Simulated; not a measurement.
# Ba2Y2Ag2Te6, PBE: a self-consistent calculation at fixed positions

Program: an electronic-structure code (development build), plane waves with its own PAW datasets. The cell is strained, with displaced atoms. It was generated, and needn't be a real material.

## Input

Lengths are in Å, energies in eV and positions fractional. Keys for the starting density, mixing and convergence are left out.

```yaml
crystal:
  lattice:
    - [4.447397, 0.017466, -8.9e-05]
    - [2.194722, -7.632523, -0.380813]
    - [0.000225, -0.581097, -11.39517]
  atoms:
    - { symbol: Ba, position: [0.712231, 0.491193, 0.753779] }
    - { symbol: Ba, position: [0.210487, 0.501795, 0.241655] }
    - { symbol: "Y", position: [0.014853, 6.6e-05, 0.983422] }
    - { symbol: "Y", position: [0.013939, 0.01924, 0.489675] }
    - { symbol: Ag, position: [0.438794, 0.063835, 0.747776] }
    - { symbol: Ag, position: [0.559557, 0.90303, 0.260223] }
    - { symbol: Te, position: [0.312098, 0.282888, 0.946137] }
    - { symbol: Te, position: [0.667613, 0.722898, 0.442415] }
    - { symbol: Te, position: [0.668037, 0.718848, 0.044427] }
    - { symbol: Te, position: [0.356516, 0.26285, 0.550269] }
    - { symbol: Te, position: [0.077452, 0.827828, 0.74941] }
    - { symbol: Te, position: [0.928922, 0.181414, 0.230888] }
kpoints:
  mp_grid: { grid: [4, 3, 2], shift: [0.0, 0.5, 0.0] }
magnetization:
  spin_polarized: false
scf:
  occupations: { method: fermi_dirac }
  lower_state_search: "off"
hamiltonian:
  pseudopotentials: { kind: paw }
  xc: pbe
basis:
  ecutwfc: 420
```

## Result

- Free energy: -76671.0385 eV per cell, -6389.2532 eV per atom (its zero depends on the PAW datasets)
- Energy extrapolated to zero smearing: -76671.0364 eV per cell
- Valence electrons: 176
- k-points at the start of the run: 14
- Spin: not polarised

Electrons near each atom are the smooth valence density's integral over a sphere (radii in Å: Ba 1.40, Y 1.40, Ag 1.40, Te 1.40). The spheres may overlap, only waves up to 11 Å⁻¹ are summed, and the values aren't ionic charges.

| Atom | Electrons |
|---|---|
| Ba 1 | 7.35 |
| Ba 2 | 7.37 |
| Y 3 | 8.77 |
| Y 4 | 8.76 |
| Ag 5 | 18.11 |
| Ag 6 | 18.17 |
| Te 7 | 14.21 |
| Te 8 | 14.30 |
| Te 9 | 14.20 |
| Te 10 | 14.27 |
| Te 11 | 14.23 |
| Te 12 | 14.21 |

Long-wave Fourier components of the smooth valence density, as its integral over the cell times exp(-iG·r), in electrons:

| h k l | d, Å | Re | Im |
|---|---|---|---|
| 0 0 1 | 11.352 | 1.26 | 0.72 |
| 0 1 0 | 7.612 | 36.8 | 1.24 |
| 0 1 1 | 6.638 | 6.48 | 2.80 |
| 0 1 -1 | 6.047 | -12.4 | -3.58 |
| 0 0 2 | 5.676 | -14.1 | 3.12 |
| 0 1 2 | 4.787 | -23.3 | -1.64 |
| 0 1 -2 | 4.346 | -13.2 | -4.91 |
| 1 0 0 | 4.278 | -16.6 | -1.54 |
| 1 1 0 | 4.260 | -33.9 | -6.88 |
| 1 0 -1 | 4.040 | -19.5 | 1.45 |
| 1 1 1 | 4.027 | -15.9 | 1.53 |
| 1 0 1 | 3.967 | 29.2 | -3.45 |
| 1 1 -1 | 3.951 | 18.2 | -4.57 |
| 0 2 0 | 3.806 | -18.6 | 1.08 |

This state isn't known to be the ground state.
